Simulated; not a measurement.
# LaBi2O4I, PBE: a self-consistent calculation at fixed positions

Program: an electronic-structure code (development build), plane waves with its own PAW datasets. The cell is strained, with displaced atoms. It was generated, and needn't be a real material.

## Input

Lengths are in Å, energies in eV and positions fractional. Keys for the starting density, mixing and convergence are left out.

```yaml
crystal:
  lattice:
    - [4.173713, 0.0238, -0.083214]
    - [0.0238, 4.065642, -0.079593]
    - [-0.200828, -0.192089, 9.49365]
  atoms:
    - { symbol: La, position: [0.000658, 0.983239, 0.002546] }
    - { symbol: Bi, position: [0.492573, 0.502914, 0.731253] }
    - { symbol: Bi, position: [0.504318, 0.504709, 0.26746] }
    - { symbol: O, position: [0.500032, 0.001951, 0.846645] }
    - { symbol: O, position: [0.00262, 0.502014, 0.85232] }
    - { symbol: O, position: [0.506524, 0.992193, 0.149557] }
    - { symbol: O, position: [0.00448, 0.508819, 0.156943] }
    - { symbol: I, position: [0.016085, 0.996705, 0.500887] }
kpoints:
  mp_grid: { grid: [4, 5, 2], shift: [0.5, 0.0, 0.5] }
magnetization:
  spin_polarized: false
scf:
  occupations: { method: cold, width: 0.0757 }
  lower_state_search: "off"
hamiltonian:
  pseudopotentials: { kind: paw }
  xc: pbe
basis:
  ecutwfc: 420
```

## Result

- Free energy: -40830.7395 eV per cell, -5103.8424 eV per atom (its zero depends on the PAW datasets)
- Energy extrapolated to zero smearing: -40830.7395 eV per cell
- Valence electrons: 82
- k-points at the start of the run: 20
- Spin: not polarised

Electrons near each atom are the smooth valence density's integral over a sphere (radii in Å: La 1.40, Bi 1.40, O 0.95, I 1.40). The spheres may overlap, only waves up to 11 Å⁻¹ are summed, and the values aren't ionic charges.

| Atom | Electrons |
|---|---|
| La 1 | 8.23 |
| Bi 2 | 12.58 |
| Bi 3 | 12.59 |
| O 4 | 5.62 |
| O 5 | 5.62 |
| O 6 | 5.63 |
| O 7 | 5.63 |
| I 8 | 15.10 |

Long-wave Fourier components of the smooth valence density, as the integral over the cell of the density times exp(-iG·r), in electrons:

| h k l | d, Å | Re | Im |
|---|---|---|---|
| 0 0 1 | 9.482 | 4.18 | -0.19 |
| 0 0 2 | 4.741 | -8.27 | -0.41 |
| 1 0 0 | 4.171 | -1.41 | -1.53 |
| 0 1 0 | 4.063 | -1.41 | 1.92 |
| 1 0 -1 | 3.877 | -4.92 | 1.49 |
| 0 1 -1 | 3.789 | -4.65 | 0.37 |
| 1 0 1 | 3.762 | -3.25 | 0.94 |
| 0 1 1 | 3.682 | -3.53 | 0.81 |
| 1 0 -2 | 3.197 | 31.3 | -1.06 |
| 0 0 3 | 3.161 | -18.5 | 0.50 |
| 0 1 -2 | 3.147 | 30.5 | 0.52 |
| 1 0 2 | 3.070 | 30.0 | -0.78 |
| 0 1 2 | 3.027 | 30.2 | -0.26 |
| 1 1 0 | 2.925 | 11.1 | -0.09 |

This state isn't known to be the ground state.
